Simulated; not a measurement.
# Os2P4, PBE: a self-consistent calculation at fixed positions

Program: an electronic-structure code (development build), plane waves with its own PAW datasets. The cell is a known structure type with other elements put in, at an estimated volume. It was generated, and needn't be a real material.

## Input

Lengths are in Å, energies in eV and positions fractional. Keys for the starting density, mixing and convergence are left out.

```yaml
crystal:
  lattice:
    - [5.2134, 0.0, 0.0]
    - [0.0, 5.963402, 0.0]
    - [0.0, 0.0, 2.902414]
  atoms:
    - { symbol: Os, position: [0.0, 0.0, 0.0] }
    - { symbol: Os, position: [0.5, 0.5, 0.5] }
    - { symbol: P, position: [0.1701, 0.3671, 0.0] }
    - { symbol: P, position: [0.8299, 0.6329, 0.0] }
    - { symbol: P, position: [0.6701, 0.1329, 0.5] }
    - { symbol: P, position: [0.3299, 0.8671, 0.5] }
kpoints:
  mp_grid: { grid: [4, 3, 6], shift: [0.5, 0.0, 0.0] }
magnetization:
  spin_polarized: false
scf:
  occupations: { method: fermi_dirac }
  lower_state_search: "off"
hamiltonian:
  pseudopotentials: { kind: paw }
  xc: pbe
basis:
  ecutwfc: 420
```

## Result

- Free energy: -25794.9052 eV per cell, -4299.1509 eV per atom (its zero depends on the PAW datasets)
- Energy extrapolated to zero smearing: -25794.9042 eV per cell
- Valence electrons: 52
- k-points at the start of the run: 16
- Spin: not polarised

Electrons near each atom are the smooth valence density's integral over a sphere (radii in Å: Os 1.40, P 1.39). The spheres may overlap, only waves up to 11 Å⁻¹ are summed, and the values aren't ionic charges.

| Atom | Electrons |
|---|---|
| Os 1 | 15.32 |
| Os 2 | 15.32 |
| P 3 | 4.93 |
| P 4 | 4.93 |
| P 5 | 4.93 |
| P 6 | 4.93 |

Long-wave Fourier components of the smooth valence density, as its integral over the cell times exp(-iG·r), in electrons:

| h k l | d, Å | Re | Im |
|---|---|---|---|
| 1 1 0 | 3.925 | 19.2 | 0.00 |
| 1 -1 0 | 3.925 | 19.2 | 0.00 |
| 0 2 0 | 2.982 | 17.2 | 0.00 |
| 0 1 1 | 2.610 | 12.3 | 0.00 |
| 0 1 -1 | 2.610 | 12.3 | 0.00 |
| 2 0 0 | 2.607 | 12.8 | 0.00 |
| 1 2 0 | 2.588 | 3.93 | 0.00 |
| 1 -2 0 | 2.588 | -3.93 | 0.00 |
| 1 0 1 | 2.536 | 17.3 | 0.00 |
| 1 0 -1 | 2.536 | 17.3 | 0.00 |
| 2 1 0 | 2.389 | -2.23 | 0.00 |
| 2 -1 0 | 2.389 | 2.23 | 0.00 |
| 1 1 1 | 2.334 | -2.11 | 0.00 |
| 1 1 -1 | 2.334 | -2.11 | 0.00 |

This state isn't known to be the ground state.
